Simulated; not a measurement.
# CoO3Sr, r2SCAN: a self-consistent calculation at fixed positions

Program: an electronic-structure code (development build), plane waves with its own PAW datasets. The cell is a known structure type with other elements put in, at an estimated volume. It was generated, and needn't be a real material.

## Input

Lengths are in Å, energies in eV and positions fractional. Keys for the starting density, mixing and convergence are left out.

```yaml
crystal:
  lattice:
    - [3.90868817, 0.0, 0.0]
    - [0.0, 3.90868817, 0.0]
    - [0.0, 0.0, 3.90868817]
  atoms:
    - { symbol: Co, position: [0.0, 0.0, 0.0], spin: 5.0 }
    - { symbol: O, position: [0.5, 0.0, 0.0] }
    - { symbol: O, position: [0.0, 0.5, 0.0] }
    - { symbol: O, position: [0.0, 0.0, 0.5] }
    - { symbol: Sr, position: [0.5, 0.5, 0.5] }
kpoints:
  mp_grid: { grid: [5, 5, 5], shift: [0.0, 0.0, 0.0] }
magnetization:
  spin_polarized: true
scf:
  occupations: { method: fermi_dirac, width: 0.0244 }
hamiltonian:
  pseudopotentials: { kind: paw }
  xc: r2scan
basis:
  ecutwfc: 500
```

## Result

- Free energy: -10394.1257 eV per cell, -2078.8251 eV per atom (its zero depends on the PAW datasets)
- Energy extrapolated to zero smearing: -10394.1239 eV per cell
- Valence electrons: 45
- k-points at the start of the run: 63 (the crystal's symmetry wasn't imposed)
- Spin: collinear
- Total spin moment of the cell: about 3.4 μB

Electrons near each atom are the smooth valence density's integral over a sphere (radii in Å: Co 1.39, O 0.95, Sr 1.40). The spheres may overlap, only waves up to 11 Å⁻¹ are summed, and the values aren't ionic charges. The spin moments are the program's own, from other spheres that don't overlap.

| Atom | Electrons | Spin moment, μB |
|---|---|---|
| Co 1 | 17.23 | 2.51 |
| O 2 | 5.65 | 0.23 |
| O 3 | 5.65 | 0.23 |
| O 4 | 5.65 | 0.23 |
| Sr 5 | 8.01 | 0.00 |

Long-wave Fourier components of the smooth valence density, as its integral over the cell times exp(-iG·r), in electrons:

| h k l | d, Å | Re | Im |
|---|---|---|---|
| 0 0 1 | 3.909 | 12.8 | 0.00 |
| 0 1 0 | 3.909 | 12.8 | 0.00 |
| 1 0 0 | 3.909 | 12.8 | 0.00 |
| 0 1 1 | 2.764 | 11.7 | 0.00 |
| 0 1 -1 | 2.764 | 11.7 | 0.00 |
| 1 0 1 | 2.764 | 11.7 | 0.00 |
| 1 0 -1 | 2.764 | 11.7 | 0.00 |
| 1 1 0 | 2.764 | 11.7 | 0.00 |
| 1 -1 0 | 2.764 | 11.7 | 0.00 |
| 1 1 1 | 2.257 | -3.17 | 0.00 |
| 1 1 -1 | 2.257 | -3.17 | 0.00 |
| 1 -1 1 | 2.257 | -3.17 | 0.00 |
| 1 -1 -1 | 2.257 | -3.16 | 0.00 |
| 0 0 2 | 1.954 | 20.2 | 0.00 |

This state isn't known to be the ground state.
